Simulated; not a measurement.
# Ge4Au4, PBE: a self-consistent calculation at fixed positions

Program: an electronic-structure code (development build), plane waves with its own PAW datasets. The cell is a known structure type with other elements put in, then strained and with its atoms displaced. It was generated, and needn't be a real material.

## Input

Lengths are in Å, energies in eV and positions fractional. Keys for the starting density, mixing and convergence are left out.

```yaml
crystal:
  lattice:
    - [6.129161, 0.029363, 0.002318]
    - [0.017725, 3.72538, -0.038364]
    - [0.002539, -0.069619, 6.535261]
  atoms:
    - { symbol: Ge, position: [0.150131, 0.284862, 0.580498] }
    - { symbol: Ge, position: [0.360061, 0.736647, 0.040068] }
    - { symbol: Ge, position: [0.671263, 0.216707, 0.926106] }
    - { symbol: Ge, position: [0.812241, 0.776616, 0.43802] }
    - { symbol: Au, position: [0.007991, 0.230142, 0.211185] }
    - { symbol: Au, position: [0.470348, 0.769571, 0.701449] }
    - { symbol: Au, position: [0.471986, 0.254005, 0.311735] }
    - { symbol: Au, position: [0.005439, 0.734662, 0.804692] }
kpoints:
  mp_grid: { grid: [3, 5, 3], shift: [0.0, 0.0, 0.0] }
magnetization:
  spin_polarized: false
scf:
  occupations: { method: fermi_dirac }
  lower_state_search: "off"
hamiltonian:
  pseudopotentials: { kind: paw }
  xc: pbe
basis:
  ecutwfc: 420
```

## Result

- Free energy: -69775.6077 eV per cell, -8721.9510 eV per atom (its zero depends on the PAW datasets)
- Energy extrapolated to zero smearing: -69775.5524 eV per cell
- Valence electrons: 132
- k-points at the start of the run: 23
- Spin: not polarised

Electrons near each atom are the smooth valence density's integral over a sphere (radii in Å: Ge 1.40, Au 1.40). The spheres may overlap, only waves up to 11 Å⁻¹ are summed, and the values aren't ionic charges.

| Atom | Electrons |
|---|---|
| Ge 1 | 13.11 |
| Ge 2 | 13.13 |
| Ge 3 | 12.89 |
| Ge 4 | 12.85 |
| Au 5 | 17.88 |
| Au 6 | 18.03 |
| Au 7 | 17.86 |
| Au 8 | 17.98 |

Long-wave Fourier components of the smooth valence density, as its integral over the cell times exp(-iG·r), in electrons:

| h k l | d, Å | Re | Im |
|---|---|---|---|
| 0 0 1 | 6.534 | -0.90 | 3.80 |
| 1 0 0 | 6.129 | -1.28 | -4.62 |
| 1 0 1 | 4.472 | -1.45 | 0.43 |
| 1 0 -1 | 4.468 | -4.98 | 0.09 |
| 0 1 0 | 3.725 | 2.50 | 0.23 |
| 0 0 2 | 3.267 | -12.7 | 5.45 |
| 0 1 -1 | 3.265 | 32.8 | 4.01 |
| 0 1 1 | 3.207 | -30.3 | 1.08 |
| 1 1 0 | 3.197 | -2.73 | 1.95 |
| 1 -1 0 | 3.170 | -1.13 | 8.93 |
| 2 0 0 | 3.064 | 29.0 | 5.48 |
| 1 1 -1 | 2.891 | 30.1 | -1.74 |
| 1 0 2 | 2.884 | -26.6 | 2.27 |
| 1 0 -2 | 2.882 | 18.4 | 7.11 |

This state isn't known to be the ground state.
